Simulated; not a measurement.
# YGePt, a composed functional: a self-consistent calculation at fixed positions

Program: an electronic-structure code (development build), plane waves with its own PAW datasets. The cell is a known structure type with other elements put in, at an estimated volume. It was generated, and needn't be a real material.

## Input

Lengths are in Å, energies in eV and positions fractional. Keys for the starting density, mixing and convergence are left out.

```yaml
crystal:
  lattice:
    - [0.0, 3.066703, 3.066703]
    - [3.066703, 0.0, 3.066703]
    - [3.066703, 3.066703, 0.0]
  atoms:
    - { symbol: "Y", position: [0.5, 0.5, 0.5] }
    - { symbol: Ge, position: [0.0, 0.0, 0.0] }
    - { symbol: Pt, position: [0.25, 0.25, 0.25] }
kpoints:
  mp_grid: { grid: [5, 5, 5], shift: [0.0, 0.0, 0.0] }
magnetization:
  spin_polarized: false
scf:
  occupations: { method: methfessel_paxton, width: 0.1654 }
  lower_state_search: "off"
hamiltonian:
  pseudopotentials: { kind: paw }
  xc: { exchange: r2scan, correlation: pbe }
basis:
  ecutwfc: 500
```

## Result

- Free energy: -20698.9304 eV per cell, -6899.6435 eV per atom (its zero depends on the PAW datasets)
- Energy extrapolated to zero smearing: -20698.9303 eV per cell
- Valence electrons: 43
- k-points at the start of the run: 10
- Spin: not polarised

Electrons near each atom are the smooth valence density's integral over a sphere (radii in Å: Y 1.40, Ge 1.40, Pt 1.40). The spheres may overlap, only waves up to 11 Å⁻¹ are summed, and the values aren't ionic charges.

| Atom | Electrons |
|---|---|
| Y 1 | 9.13 |
| Ge 2 | 13.15 |
| Pt 3 | 17.45 |

Long-wave Fourier components of the smooth valence density, as the integral over the cell of the density times exp(-iG·r), in electrons:

| h k l | d, Å | Re | Im |
|---|---|---|---|
| 0 1 0 | 3.541 | 4.31 | -12.5 |
| 1 0 0 | 3.541 | 4.31 | -12.5 |
| 0 0 1 | 3.541 | 4.31 | -12.5 |
| 1 1 1 | 3.541 | 4.31 | 12.5 |
| 0 1 1 | 3.067 | 4.08 | 0.00 |
| 1 0 1 | 3.067 | 4.08 | 0.00 |
| 1 1 0 | 3.067 | 4.08 | 0.00 |
| 0 1 -1 | 2.168 | 18.3 | 0.00 |
| 1 0 -1 | 2.168 | 18.3 | 0.00 |
| 1 1 2 | 2.168 | 18.3 | 0.00 |
| 1 2 1 | 2.168 | 18.3 | 0.00 |
| 1 -1 0 | 2.168 | 18.3 | 0.00 |
| 2 1 1 | 2.168 | 18.3 | 0.00 |
| 0 2 1 | 1.849 | 4.42 | 5.42 |

This state isn't known to be the ground state.
